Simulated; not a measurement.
# Cr4V2C4, a composed functional: a self-consistent calculation at fixed positions

Program: an electronic-structure code (development build), plane waves with its own PAW datasets. The cell is strained, with displaced atoms. It was generated, and needn't be a real material.

## Input

Lengths are in Å, energies in eV and positions fractional. Keys for the starting density, mixing and convergence are left out.

```yaml
crystal:
  lattice:
    - [2.893353, 0.000477, 9.2e-05]
    - [1.445901, -4.704578, 0.000395]
    - [-0.000226, 0.000525, -7.095806]
  atoms:
    - { symbol: Cr, position: [0.172905, 0.727248, 0.933918] }
    - { symbol: Cr, position: [0.871192, 0.287457, 0.461329] }
    - { symbol: Cr, position: [0.790976, 0.309059, 0.066294] }
    - { symbol: Cr, position: [0.196702, 0.733254, 0.557842] }
    - { symbol: V, position: [0.435184, 0.166647, 0.742508] }
    - { symbol: V, position: [0.59697, 0.827313, 0.267249] }
    - { symbol: C, position: [0.715888, 0.488376, 0.761604] }
    - { symbol: C, position: [0.240512, 0.505569, 0.254107] }
    - { symbol: C, position: [0.555862, 0.979837, 0.005833] }
    - { symbol: C, position: [0.545225, 0.002737, 0.489729] }
kpoints:
  mp_grid: { grid: [6, 4, 3], shift: [0.5, 0.0, 0.0] }
magnetization:
  spin_polarized: false
scf:
  occupations: { method: fermi_dirac, width: 0.1119 }
  lower_state_search: "off"
hamiltonian:
  pseudopotentials: { kind: paw }
  xc: { exchange: { rpbe: 0.59, slater: 0.41 }, correlation: lda }
basis:
  ecutwfc: 420
```

## Result

- Free energy: -20312.5016 eV per cell, -2031.2502 eV per atom (its zero depends on the PAW datasets)
- Energy extrapolated to zero smearing: -20312.3430 eV per cell
- Valence electrons: 98
- k-points at the start of the run: 36
- Spin: not polarised

Electrons near each atom are the smooth valence density's integral over a sphere (radii in Å: Cr 1.40, V 1.40, C 1.06). The spheres may overlap, only waves up to 11 Å⁻¹ are summed, and the values aren't ionic charges.

| Atom | Electrons |
|---|---|
| Cr 1 | 14.21 |
| Cr 2 | 14.15 |
| Cr 3 | 13.90 |
| Cr 4 | 14.14 |
| V 5 | 13.07 |
| V 6 | 13.32 |
| C 7 | 3.85 |
| C 8 | 3.81 |
| C 9 | 4.14 |
| C 10 | 4.44 |

Long-wave Fourier components of the smooth valence density, as its integral over the cell times exp(-iG·r), in electrons:

| h k l | d, Å | Re | Im |
|---|---|---|---|
| 0 0 1 | 7.096 | -2.66 | 1.14 |
| 0 1 0 | 4.705 | 0.50 | 1.37 |
| 0 1 -1 | 3.921 | -5.09 | -0.65 |
| 0 1 1 | 3.921 | 0.24 | 1.88 |
| 0 0 2 | 3.548 | 12.6 | -0.25 |
| 0 1 -2 | 2.833 | 0.53 | -1.64 |
| 0 1 2 | 2.833 | -9.38 | 0.89 |
| 1 0 0 | 2.766 | -2.86 | 1.52 |
| 1 1 0 | 2.765 | 10.4 | -1.34 |
| 1 0 -1 | 2.577 | -15.7 | 2.93 |
| 1 0 1 | 2.577 | 12.3 | 1.35 |
| 1 1 -1 | 2.577 | 12.8 | 0.30 |
| 1 1 1 | 2.576 | -8.90 | 6.46 |
| 0 0 3 | 2.365 | -1.58 | 0.91 |

This state isn't known to be the ground state.
